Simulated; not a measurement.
# NaBr6YCs2, Hartree-Fock: a self-consistent calculation at fixed positions

Program: an electronic-structure code (development build), plane waves with its own PAW datasets. The cell matches entry 4344488 of the Crystallography Open Database, at 1.045 times its volume per atom.

## Input

Lengths are in Å, energies in eV and positions fractional. Keys for the starting density, mixing and convergence are left out.

```yaml
crystal:
  lattice:
    - [0.0, 5.735649, 5.735649]
    - [5.735649, 0.0, 5.735649]
    - [5.735649, 5.735649, 0.0]
  atoms:
    - { symbol: Na, position: [0.5, 0.5, 0.5] }
    - { symbol: Br, position: [0.7554, 0.2446, 0.2446] }
    - { symbol: Br, position: [0.2446, 0.7554, 0.2446] }
    - { symbol: Br, position: [0.2446, 0.7554, 0.7554] }
    - { symbol: Br, position: [0.7554, 0.2446, 0.7554] }
    - { symbol: Br, position: [0.2446, 0.2446, 0.7554] }
    - { symbol: Br, position: [0.7554, 0.7554, 0.2446] }
    - { symbol: "Y", position: [0.0, 0.0, 0.0] }
    - { symbol: Cs, position: [0.25, 0.25, 0.25] }
    - { symbol: Cs, position: [0.75, 0.75, 0.75] }
kpoints:
  mp_grid: { grid: [2, 2, 2], shift: [0, 0, 0] }
magnetization:
  spin_polarized: false
scf:
  occupations: { method: gaussian, width: 0.0252 }
hamiltonian:
  pseudopotentials: { kind: paw }
  xc: hf
basis:
  ecutwfc: 420
```

## Result

The hybrid ran on the mesh above. Its free energy and density were then corrected to a 3×3×3 mesh, by adding the change that a PBE run showed between the two meshes.

- Free energy: -32979.4790 eV per cell, -3297.9479 eV per atom (its zero depends on the PAW datasets)
- Valence electrons: 80
- k-points at the start of the run: 3
- Spin: not polarised

Electrons near each atom are the smooth valence density's integral over a sphere (radii in Å: Na 1.40, Br 1.40, Y 1.40, Cs 1.40). The spheres may overlap, only waves up to 11 Å⁻¹ are summed, and the values aren't ionic charges.

| Atom | Electrons |
|---|---|
| Na 1 | 8.20 |
| Br 2 | 6.19 |
| Br 3 | 6.19 |
| Br 4 | 6.19 |
| Br 5 | 6.19 |
| Br 6 | 6.19 |
| Br 7 | 6.19 |
| Y 8 | 8.55 |
| Cs 9 | 6.64 |
| Cs 10 | 6.64 |

Long-wave Fourier components of the smooth valence density, as its integral over the cell times exp(-iG·r), in electrons:

| h k l | d, Å | Re | Im |
|---|---|---|---|
| 0 0 1 | 6.623 | 1.86 | 0.00 |
| 0 1 0 | 6.623 | 1.86 | 0.00 |
| 1 0 0 | 6.623 | 1.86 | 0.00 |
| 1 1 1 | 6.623 | 1.86 | 0.00 |
| 0 1 1 | 5.736 | 14.8 | 0.00 |
| 1 0 1 | 5.736 | 14.8 | 0.00 |
| 1 1 0 | 5.736 | 14.8 | 0.00 |
| 0 1 -1 | 4.056 | 14.5 | 0.00 |
| 1 0 -1 | 4.056 | 14.5 | 0.00 |
| 1 1 2 | 4.056 | 14.5 | 0.00 |
| 1 -1 0 | 4.056 | 14.5 | 0.00 |
| 1 2 1 | 4.056 | 14.5 | 0.00 |
| 2 1 1 | 4.056 | 14.5 | 0.00 |
| 0 1 2 | 3.459 | -1.38 | 0.00 |

This state isn't known to be the ground state.
